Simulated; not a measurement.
# Co4Tb2, PBE: a self-consistent calculation at fixed positions

Program: an electronic-structure code (development build), plane waves with its own PAW datasets. The cell matches entry 1525492 of the Crystallography Open Database, at 1.047 times its volume per atom.

## Input

Lengths are in Å, energies in eV and positions fractional. Keys for the starting density, mixing and convergence are left out.

```yaml
crystal:
  lattice:
    - [5.169101, 0.0, 0.0]
    - [-2.58455, 4.476573, 0.0]
    - [0.0, -2.984379, 4.238185]
  atoms:
    - { symbol: Co, position: [0.5, 0.0, 0.0] }
    - { symbol: Co, position: [0.0, 0.5, 0.0] }
    - { symbol: Co, position: [0.5, 0.5, 0.0] }
    - { symbol: Co, position: [0.5, 0.0, 0.5] }
    - { symbol: Tb, position: [0.125, 0.25, 0.375] }
    - { symbol: Tb, position: [0.875, 0.75, 0.625] }
kpoints:
  mp_grid: { grid: [4, 5, 4], shift: [0.5, 0.5, 0.5] }
magnetization:
  spin_polarized: false
scf:
  occupations: { method: gaussian, width: 0.039 }
  lower_state_search: "off"
hamiltonian:
  pseudopotentials: { kind: paw }
  xc: pbe
basis:
  ecutwfc: 420
```

## Result

- Free energy: -40381.5364 eV per cell, -6730.2561 eV per atom (its zero depends on the PAW datasets)
- Energy extrapolated to zero smearing: -40381.5026 eV per cell
- Valence electrons: 106
- k-points at the start of the run: 40
- Spin: not polarised

Electrons near each atom are the smooth valence density's integral over a sphere (radii in Å: Co 1.39, Tb 1.40). The spheres may overlap, only waves up to 11 Å⁻¹ are summed, and the values aren't ionic charges.

| Atom | Electrons |
|---|---|
| Co 1 | 16.63 |
| Co 2 | 16.62 |
| Co 3 | 16.62 |
| Co 4 | 16.62 |
| Tb 5 | 17.02 |
| Tb 6 | 17.02 |

Long-wave Fourier components of the smooth valence density, as its integral over the cell times exp(-iG·r), in electrons:

| h k l | d, Å | Re | Im |
|---|---|---|---|
| 0 0 1 | 4.238 | 8.58 | 0.00 |
| 0 1 -1 | 4.223 | -8.59 | 0.00 |
| 1 0 0 | 4.223 | -8.59 | 0.00 |
| 1 -1 0 | 4.223 | -8.59 | 0.00 |
| 1 0 1 | 2.592 | -20.5 | 0.00 |
| 1 -1 -1 | 2.592 | -20.5 | 0.00 |
| 0 1 -2 | 2.592 | -20.5 | 0.00 |
| 1 1 -1 | 2.585 | 20.4 | 0.00 |
| 2 -1 0 | 2.585 | 20.4 | 0.00 |
| 1 -2 1 | 2.585 | 20.4 | 0.00 |
| 0 1 1 | 2.211 | -33.0 | 0.00 |
| 1 0 -2 | 2.211 | -33.0 | 0.00 |
| 1 -1 2 | 2.211 | -33.0 | 0.00 |
| 1 1 0 | 2.207 | -33.0 | 0.00 |

A later search on this cell and these settings reached a state 2.9 meV per atom lower, so the state above isn't the ground state.
